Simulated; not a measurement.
# Ag2Sb2Li4, PBEsol: a self-consistent calculation at fixed positions

Program: an electronic-structure code (development build), plane waves with its own PAW datasets. The cell is a known structure type with other elements put in, at an estimated volume, with no exact symmetry. It was generated, and needn't be a real material.

## Input

Lengths are in Å, energies in eV and positions fractional. Keys for the starting density, mixing and convergence are left out.

```yaml
crystal:
  lattice:
    - [-3.29952128, 6.7010637, 3.49154402]
    - [3.33131961, 0.04589614, 3.43155108]
    - [3.42357431, 3.43573814, -0.04635855]
  atoms:
    - { symbol: Ag, position: [0.432753, 0.180934, 0.628819] }
    - { symbol: Ag, position: [0.89626, 0.72212, 0.749781] }
    - { symbol: Sb, position: [0.974276, 0.948346, 0.02415] }
    - { symbol: Sb, position: [0.47627, 0.441033, 0.992709] }
    - { symbol: Li, position: [0.114163, 0.412843, 0.283426] }
    - { symbol: Li, position: [0.660322, 0.931517, 0.221777] }
    - { symbol: Li, position: [0.265543, 0.69832, 0.606871] }
    - { symbol: Li, position: [0.731003, 0.235813, 0.4671] }
kpoints:
  mp_grid: { grid: [3, 4, 5], shift: [0.5, 0.5, 0.5] }
magnetization:
  spin_polarized: false
scf:
  occupations: { method: gaussian, width: 0.0543 }
  lower_state_search: "off"
hamiltonian:
  pseudopotentials: { kind: paw }
  xc: pbesol
basis:
  ecutwfc: 420
```

## Result

- Free energy: -28674.2739 eV per cell, -3584.2842 eV per atom (its zero depends on the PAW datasets)
- Energy extrapolated to zero smearing: -28674.2739 eV per cell
- Valence electrons: 80
- k-points at the start of the run: 30
- Spin: not polarised

Electrons near each atom are the smooth valence density's integral over a sphere (radii in Å: Ag 1.40, Sb 1.40, Li 1.40). The spheres may overlap, only waves up to 11 Å⁻¹ are summed, and the values aren't ionic charges.

| Atom | Electrons |
|---|---|
| Ag 1 | 18.15 |
| Ag 2 | 18.23 |
| Sb 3 | 13.37 |
| Sb 4 | 13.20 |
| Li 5 | 2.63 |
| Li 6 | 2.79 |
| Li 7 | 2.58 |
| Li 8 | 2.74 |

Long-wave Fourier components of the smooth valence density, as the integral over the cell of the density times exp(-iG·r), in electrons:

| h k l | d, Å | Re | Im |
|---|---|---|---|
| 1 0 0 | 7.825 | -2.09 | 4.18 |
| 1 0 1 | 4.134 | 7.14 | 3.89 |
| 0 1 0 | 4.129 | 3.57 | 0.34 |
| 0 1 1 | 4.083 | -9.34 | 9.14 |
| 0 0 1 | 4.011 | 7.71 | 21.3 |
| 1 1 1 | 3.940 | 7.88 | -12.4 |
| 2 0 0 | 3.912 | 29.5 | 27.8 |
| 1 -1 0 | 3.867 | 22.7 | -26.9 |
| 1 1 0 | 3.469 | -2.96 | 30.4 |
| 2 0 1 | 3.380 | -8.86 | 8.10 |
| 1 -1 -1 | 3.368 | -2.54 | -0.14 |
| 1 0 -1 | 3.187 | 9.94 | 4.49 |
| 2 1 1 | 3.138 | -4.17 | -2.45 |
| 2 -1 0 | 3.046 | 6.97 | 7.14 |

This state isn't known to be the ground state.
